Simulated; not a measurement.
# SrNiO3, r2SCAN50: a self-consistent calculation at fixed positions

Program: an electronic-structure code (development build), plane waves with its own PAW datasets. The cell is a known structure type with other elements put in, at an estimated volume. It was generated, and needn't be a real material.

## Input

Lengths are in Å, energies in eV and positions fractional. Keys for the starting density, mixing and convergence are left out.

```yaml
crystal:
  lattice:
    - [3.7726617, 0.0, 0.0]
    - [0.0, 3.7726617, 0.0]
    - [0.0, 0.0, 3.7726617]
  atoms:
    - { symbol: Sr, position: [0.5, 0.5, 0.5] }
    - { symbol: Ni, position: [0.0, 0.0, 0.0], spin: 2.0 }
    - { symbol: O, position: [0.5, 0.0, 0.0] }
    - { symbol: O, position: [0.0, 0.5, 0.0] }
    - { symbol: O, position: [0.0, 0.0, 0.5] }
kpoints:
  mp_grid: { grid: [5, 5, 5], shift: [0, 0, 0] }
magnetization:
  spin_polarized: true
scf:
  occupations: { method: fermi_dirac }
hamiltonian:
  pseudopotentials: { kind: paw }
  xc: r2scan50
basis:
  ecutwfc: 500
```

## Result

- Free energy: -11098.9597 eV per cell, -2219.7919 eV per atom (its zero depends on the PAW datasets)
- Energy extrapolated to zero smearing: -11098.9580 eV per cell
- Valence electrons: 46
- k-points at the start of the run: 10
- Spin: collinear
- Total spin moment of the cell: about 0.0 μB

Electrons near each atom are the smooth valence density's integral over a sphere (radii in Å: Sr 1.40, Ni 1.38, O 0.95). The spheres may overlap, only waves up to 11 Å⁻¹ are summed, and the values aren't ionic charges. The spin moments are the program's own, from other spheres that don't overlap.

| Atom | Electrons | Spin moment, μB |
|---|---|---|
| Sr 1 | 8.07 | 0.02 |
| Ni 2 | 18.75 | 1.41 |
| O 3 | 5.69 | -0.48 |
| O 4 | 5.69 | -0.48 |
| O 5 | 5.69 | -0.48 |

Long-wave Fourier components of the smooth valence density, as its integral over the cell times exp(-iG·r), in electrons:

| h k l | d, Å | Re | Im |
|---|---|---|---|
| 0 0 1 | 3.773 | 13.7 | 0.00 |
| 0 1 0 | 3.773 | 13.7 | 0.00 |
| 1 0 0 | 3.773 | 13.7 | 0.00 |
| 0 1 1 | 2.668 | 12.4 | 0.00 |
| 0 1 -1 | 2.668 | 12.4 | 0.00 |
| 1 0 1 | 2.668 | 12.4 | 0.00 |
| 1 0 -1 | 2.668 | 12.4 | 0.00 |
| 1 1 0 | 2.668 | 12.4 | 0.00 |
| 1 -1 0 | 2.668 | 12.4 | 0.00 |
| 1 1 1 | 2.178 | -1.78 | 0.00 |
| 1 1 -1 | 2.178 | -1.78 | 0.00 |
| 1 -1 1 | 2.178 | -1.78 | 0.00 |
| 1 -1 -1 | 2.178 | -1.78 | 0.00 |
| 0 0 2 | 1.886 | 20.2 | 0.00 |

This state isn't known to be the ground state.
